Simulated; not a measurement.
# Ge3Zn3Dy3, a composed functional +U: a self-consistent calculation at fixed positions

Program: an electronic-structure code (development build), plane waves with its own PAW datasets. The cell is a known structure type with other elements put in, at an estimated volume. It was generated, and needn't be a real material.

## Input

Lengths are in Å, energies in eV and positions fractional. Keys for the starting density, mixing and convergence are left out.

```yaml
crystal:
  lattice:
    - [2.350366, 4.07095, 0.0]
    - [-2.350366, 4.07095, 0.0]
    - [0.0, 0.0, 10.29194]
  atoms:
    - { symbol: Ge, position: [0.0, 0.0, 0.0] }
    - { symbol: Zn, position: [0.0, 0.0, 0.29483] }
    - { symbol: Zn, position: [0.0, 0.0, 0.70517] }
    - { symbol: Dy, position: [0.3333, 0.3334, 0.5] }
    - { symbol: Zn, position: [0.6667, 0.6666, 0.0] }
    - { symbol: Dy, position: [0.3333, 0.3334, 0.16] }
    - { symbol: Dy, position: [0.3334, 0.3333, 0.84] }
    - { symbol: Ge, position: [0.6667, 0.6666, 0.36328] }
    - { symbol: Ge, position: [0.6666, 0.6667, 0.63672] }
kpoints:
  mp_grid: { grid: [5, 5, 2], shift: [0.0, 0.0, 0.5] }
magnetization:
  spin_polarized: false
scf:
  occupations: { method: fermi_dirac }
hamiltonian:
  pseudopotentials: { kind: paw }
  xc: { exchange: rpw86, correlation: lyp }
  hubbard: { projectors: atomic, sites: [{ species: Dy, l: f, u_eff: 2.39 }] }
basis:
  ecutwfc: 420
```

## Result

- Free energy: -55001.6277 eV per cell, -6111.2920 eV per atom (its zero depends on the PAW datasets)
- Energy extrapolated to zero smearing: -55001.5024 eV per cell
- Valence electrons: 138
- k-points at the start of the run: 25
- Spin: not polarised

Electrons near each atom are the smooth valence density's integral over a sphere (radii in Å: Ge 1.40, Zn 1.40, Dy 1.40). The spheres may overlap, only waves up to 11 Å⁻¹ are summed, and the values aren't ionic charges.

| Atom | Electrons |
|---|---|
| Ge 1 | 12.95 |
| Zn 2 | 11.22 |
| Zn 3 | 11.21 |
| Dy 4 | 17.95 |
| Zn 5 | 11.30 |
| Dy 6 | 17.98 |
| Dy 7 | 17.98 |
| Ge 8 | 12.93 |
| Ge 9 | 12.93 |

Eigenvalues of the Hubbard occupation matrices (for one spin):

- Dy 4 4f: 0.01 0.01 0.93 0.98 0.98 0.99 0.99
- Dy 6 4f: 0.01 0.01 0.92 0.99 0.99 0.99 0.99
- Dy 7 4f: 0.01 0.01 0.92 0.99 0.99 0.99 0.99

Long-wave Fourier components of the smooth valence density, as its integral over the cell times exp(-iG·r), in electrons:

| h k l | d, Å | Re | Im |
|---|---|---|---|
| 0 0 1 | 10.292 | 2.38 | 0.00 |
| 0 0 2 | 5.146 | 3.77 | 0.00 |
| 0 1 0 | 4.071 | -8.12 | -11.4 |
| 1 0 0 | 4.071 | -8.11 | -11.4 |
| 1 1 0 | 4.071 | -8.09 | 11.4 |
| 0 1 1 | 3.786 | 7.61 | -5.10 |
| 0 1 -1 | 3.786 | 7.60 | -5.12 |
| 1 0 1 | 3.786 | 7.60 | -5.11 |
| 1 0 -1 | 3.786 | 7.60 | -5.09 |
| 1 1 1 | 3.786 | 7.60 | 5.11 |
| 1 1 -1 | 3.786 | 7.60 | 5.11 |
| 0 0 3 | 3.431 | 9.58 | 0.00 |
| 0 1 2 | 3.193 | -8.68 | 3.29 |
| 0 1 -2 | 3.193 | -8.69 | 3.29 |

This state isn't known to be the ground state.
